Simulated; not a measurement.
# Zr2Te8Ag4Cs4Pd, a composed functional: a self-consistent calculation at fixed positions

Program: an electronic-structure code (development build), plane waves with its own PAW datasets. The cell is a crystal's, with a point defect. It was generated, and needn't be a real material.

## Input

Lengths are in Å, energies in eV and positions fractional. Keys for the starting density, mixing and convergence are left out.

```yaml
crystal:
  lattice:
    - [9.767658, 7.589177, -0.041421]
    - [3.270012, -7.607365, -0.016603]
    - [0.029056, -0.001803, -6.492982]
  atoms:
    - { symbol: Zr, position: [0.998139, 0.996919, 0.995852] }
    - { symbol: Zr, position: [0.501114, 0.503795, 0.996189] }
    - { symbol: Te, position: [0.069947, 0.281543, 0.244493] }
    - { symbol: Te, position: [0.571248, 0.786448, 0.24666] }
    - { symbol: Te, position: [0.431043, 0.219041, 0.236273] }
    - { symbol: Te, position: [0.932165, 0.722212, 0.238932] }
    - { symbol: Te, position: [0.177441, 0.967034, 0.753172] }
    - { symbol: Te, position: [0.67299, 0.46221, 0.760865] }
    - { symbol: Te, position: [0.322207, 0.545363, 0.754501] }
    - { symbol: Te, position: [0.824585, 0.04081, 0.768814] }
    - { symbol: Ag, position: [0.001, 0.994852, 0.506845] }
    - { symbol: Ag, position: [0.498727, 0.497417, 0.494833] }
    - { symbol: Ag, position: [0.246781, 0.256425, 0.001432] }
    - { symbol: Ag, position: [0.750445, 0.745378, 0.99055] }
    - { symbol: Cs, position: [0.249181, 0.74693, 0.25869] }
    - { symbol: Cs, position: [0.748215, 0.244764, 0.2613] }
    - { symbol: Cs, position: [0.999083, 0.502211, 0.743008] }
    - { symbol: Cs, position: [0.502804, 0.002675, 0.741249] }
    - { symbol: Pd, position: [0.76154, 0.628338, 0.491453] }
kpoints:
  mp_grid: { grid: [2, 3, 3], shift: [0.5, 0.0, 0.5] }
magnetization:
  spin_polarized: false
scf:
  occupations: { method: fermi_dirac }
  lower_state_search: "off"
hamiltonian:
  pseudopotentials: { kind: paw }
  xc:
    exchange: { pbe: { weight: 1.0, kappa: 1.227, mu: 0.2754 } }
    correlation: pbesol
basis:
  ecutwfc: 420
```

## Result

- Free energy: -125469.6669 eV per cell, -6603.6667 eV per atom (its zero depends on the PAW datasets)
- Energy extrapolated to zero smearing: -125469.6661 eV per cell
- Valence electrons: 282
- k-points at the start of the run: 9
- Spin: not polarised

Electrons near each atom are the smooth valence density's integral over a sphere (radii in Å: Zr 1.40, Te 1.40, Ag 1.40, Cs 1.40, Pd 1.40). The spheres may overlap, only waves up to 11 Å⁻¹ are summed, and the values aren't ionic charges.

| Atom | Electrons |
|---|---|
| Zr 1 | 10.07 |
| Zr 2 | 10.05 |
| Te 3 | 14.22 |
| Te 4 | 14.21 |
| Te 5 | 14.22 |
| Te 6 | 14.30 |
| Te 7 | 14.22 |
| Te 8 | 14.45 |
| Te 9 | 14.21 |
| Te 10 | 14.24 |
| Ag 11 | 18.07 |
| Ag 12 | 18.07 |
| Ag 13 | 18.08 |
| Ag 14 | 18.10 |
| Cs 15 | 6.70 |
| Cs 16 | 6.71 |
| Cs 17 | 6.71 |
| Cs 18 | 6.70 |
| Pd 19 | 17.47 |

Long-wave Fourier components of the smooth valence density, as its integral over the cell times exp(-iG·r), in electrons:

| h k l | d, Å | Re | Im |
|---|---|---|---|
| 1 0 0 | 11.970 | 1.56 | 17.3 |
| 0 1 0 | 8.013 | -11.9 | 12.8 |
| 1 -1 0 | 7.603 | 100 | -12.0 |
| 0 0 1 | 6.493 | 8.42 | 0.63 |
| 1 1 0 | 5.997 | 10.3 | -8.82 |
| 2 0 0 | 5.985 | 5.99 | 0.76 |
| 1 0 1 | 5.726 | -0.51 | -13.0 |
| 1 0 -1 | 5.688 | -0.46 | -15.1 |
| 2 -1 0 | 5.506 | 14.8 | 9.38 |
| 0 1 1 | 5.059 | 9.38 | -10.5 |
| 0 1 -1 | 5.030 | 10.7 | -12.9 |
| 1 -1 -1 | 4.939 | 10.3 | 12.2 |
| 1 -1 1 | 4.936 | 9.63 | 12.1 |
| 1 1 1 | 4.424 | -33.1 | 50.8 |

This state isn't known to be the ground state.
